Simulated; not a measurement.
# Hg6I2O2, PBE: a self-consistent calculation at fixed positions

Program: an electronic-structure code (development build), plane waves with its own PAW datasets. The cell is a known structure type with other elements put in, at an estimated volume. It was generated, and needn't be a real material.

## Input

Lengths are in Å, energies in eV and positions fractional. Keys for the starting density, mixing and convergence are left out.

```yaml
crystal:
  lattice:
    - [3.517671, 6.092784, 0.0]
    - [-3.517671, 6.092784, 0.0]
    - [0.0, 0.0, 6.260797]
  atoms:
    - { symbol: Hg, position: [0.16078, 0.16078, 0.25] }
    - { symbol: Hg, position: [0.83922, 0.32156, 0.75] }
    - { symbol: Hg, position: [0.67844, 0.16078, 0.25] }
    - { symbol: Hg, position: [0.83922, 0.83922, 0.75] }
    - { symbol: Hg, position: [0.16078, 0.67844, 0.25] }
    - { symbol: Hg, position: [0.32156, 0.83922, 0.75] }
    - { symbol: I, position: [0.66667, 0.66666, 0.25] }
    - { symbol: I, position: [0.33333, 0.33334, 0.75] }
    - { symbol: O, position: [0.0, 0.0, 0.0] }
    - { symbol: O, position: [0.0, 0.0, 0.5] }
kpoints:
  mp_grid: { grid: [3, 3, 3], shift: [0.0, 0.0, 0.0] }
magnetization:
  spin_polarized: false
scf:
  occupations: { method: fermi_dirac }
  lower_state_search: "off"
hamiltonian:
  pseudopotentials: { kind: paw }
  xc: pbe
basis:
  ecutwfc: 420
```

## Result

- Free energy: -99034.8271 eV per cell, -9903.4827 eV per atom (its zero depends on the PAW datasets)
- Energy extrapolated to zero smearing: -99034.6945 eV per cell
- Valence electrons: 166
- k-points at the start of the run: 6
- Spin: not polarised

Electrons near each atom are the smooth valence density's integral over a sphere (radii in Å: Hg 1.40, I 1.40, O 0.95). The spheres may overlap, only waves up to 11 Å⁻¹ are summed, and the values aren't ionic charges.

| Atom | Electrons |
|---|---|
| Hg 1 | 18.39 |
| Hg 2 | 18.39 |
| Hg 3 | 18.39 |
| Hg 4 | 18.39 |
| Hg 5 | 18.39 |
| Hg 6 | 18.39 |
| I 7 | 14.98 |
| I 8 | 14.98 |
| O 9 | 5.40 |
| O 10 | 5.40 |

Long-wave Fourier components of the smooth valence density, as its integral over the cell times exp(-iG·r), in electrons:

| h k l | d, Å | Re | Im |
|---|---|---|---|
| 0 1 0 | 6.093 | 18.6 | 0.00 |
| 1 0 0 | 6.093 | 18.6 | 0.00 |
| 1 1 0 | 6.093 | 18.6 | 0.00 |
| 0 1 1 | 4.366 | -2.56 | 0.00 |
| 0 1 -1 | 4.366 | 2.56 | 0.00 |
| 1 1 1 | 4.366 | 2.56 | 0.00 |
| 1 1 -1 | 4.366 | -2.56 | 0.00 |
| 1 0 1 | 4.366 | -2.56 | 0.00 |
| 1 0 -1 | 4.366 | 2.56 | 0.00 |
| 1 2 0 | 3.518 | 4.86 | 0.00 |
| 1 -1 0 | 3.518 | 4.86 | 0.00 |
| 2 1 0 | 3.518 | 4.86 | 0.00 |
| 0 0 2 | 3.130 | -89.4 | 0.00 |
| 0 2 0 | 3.046 | -39.1 | 0.00 |

This state isn't known to be the ground state.
